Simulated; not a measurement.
# LaH3F2, PBE: a self-consistent calculation at fixed positions

Program: an electronic-structure code (development build), plane waves with its own PAW datasets. The system is an isolated atom, molecule or cluster in a periodic box.

## Input

Lengths are in Å, energies in eV and positions fractional. Keys for the starting density, mixing and convergence are left out.

```yaml
crystal:
  lattice:
    - [13.611642, 0.0, 0.0]
    - [0.0, 12.62479, 0.0]
    - [0.0, 0.0, 12.311106]
  atoms:
    - { symbol: La, position: [0.507841986, 0.51430133, 0.450676745] }
    - { symbol: H, position: [0.471448819, 0.654143948, 0.354668387] }
    - { symbol: H, position: [0.502703574, 0.529251658, 0.645331613] }
    - { symbol: H, position: [0.528239283, 0.345856052, 0.37648249] }
    - { symbol: F, position: [0.679218725, 0.548805469, 0.456491477] }
    - { symbol: F, position: [0.320781275, 0.475494671, 0.464025796] }
kpoints:
  mp_grid: { grid: [1, 1, 1], shift: [0.0, 0.0, 0.0] }
magnetization:
  spin_polarized: false
scf:
  occupations: { method: cold, width: 0.0181 }
  lower_state_search: "off"
hamiltonian:
  pseudopotentials: { kind: paw }
  xc: pbe
basis:
  ecutwfc: 420
```

## Result

- Free energy: -7910.0544 eV per cell, -1318.3424 eV per atom (its zero depends on the PAW datasets)
- Energy extrapolated to zero smearing: -7910.0505 eV per cell
- Valence electrons: 28
- k-points at the start of the run: 1
- Spin: not polarised

Electrons near each atom are the smooth valence density's integral over a sphere (radii in Å: La 1.40, H 0.66, F 0.96). The spheres may overlap, only waves up to 11 Å⁻¹ are summed, and the values aren't ionic charges.

| Atom | Electrons |
|---|---|
| La 1 | 8.06 |
| H 2 | 0.55 |
| H 3 | 0.50 |
| H 4 | 0.52 |
| F 5 | 6.60 |
| F 6 | 6.54 |

Long-wave Fourier components of the smooth valence density, as its integral over the cell times exp(-iG·r), in electrons:

| h k l | d, Å | Re | Im |
|---|---|---|---|
| 1 0 0 | 13.612 | -18.8 | 0.49 |
| 0 1 0 | 12.625 | -25.7 | 2.13 |
| 0 0 1 | 12.311 | -25.0 | -7.19 |
| 1 1 0 | 9.256 | 14.2 | -1.70 |
| 1 -1 0 | 9.256 | 19.7 | 1.21 |
| 1 0 1 | 9.130 | 16.8 | 4.54 |
| 1 0 -1 | 9.130 | 16.0 | -5.31 |
| 0 1 1 | 8.814 | 23.7 | 4.37 |
| 0 1 -1 | 8.814 | 22.7 | -7.97 |
| 1 1 1 | 7.398 | -13.0 | -2.20 |
| 1 1 -1 | 7.398 | -11.7 | 4.84 |
| 1 -1 1 | 7.398 | -17.7 | -5.61 |
| 1 -1 -1 | 7.398 | -17.6 | 3.55 |
| 2 0 0 | 6.806 | 2.00 | -0.83 |

This state isn't known to be the ground state.
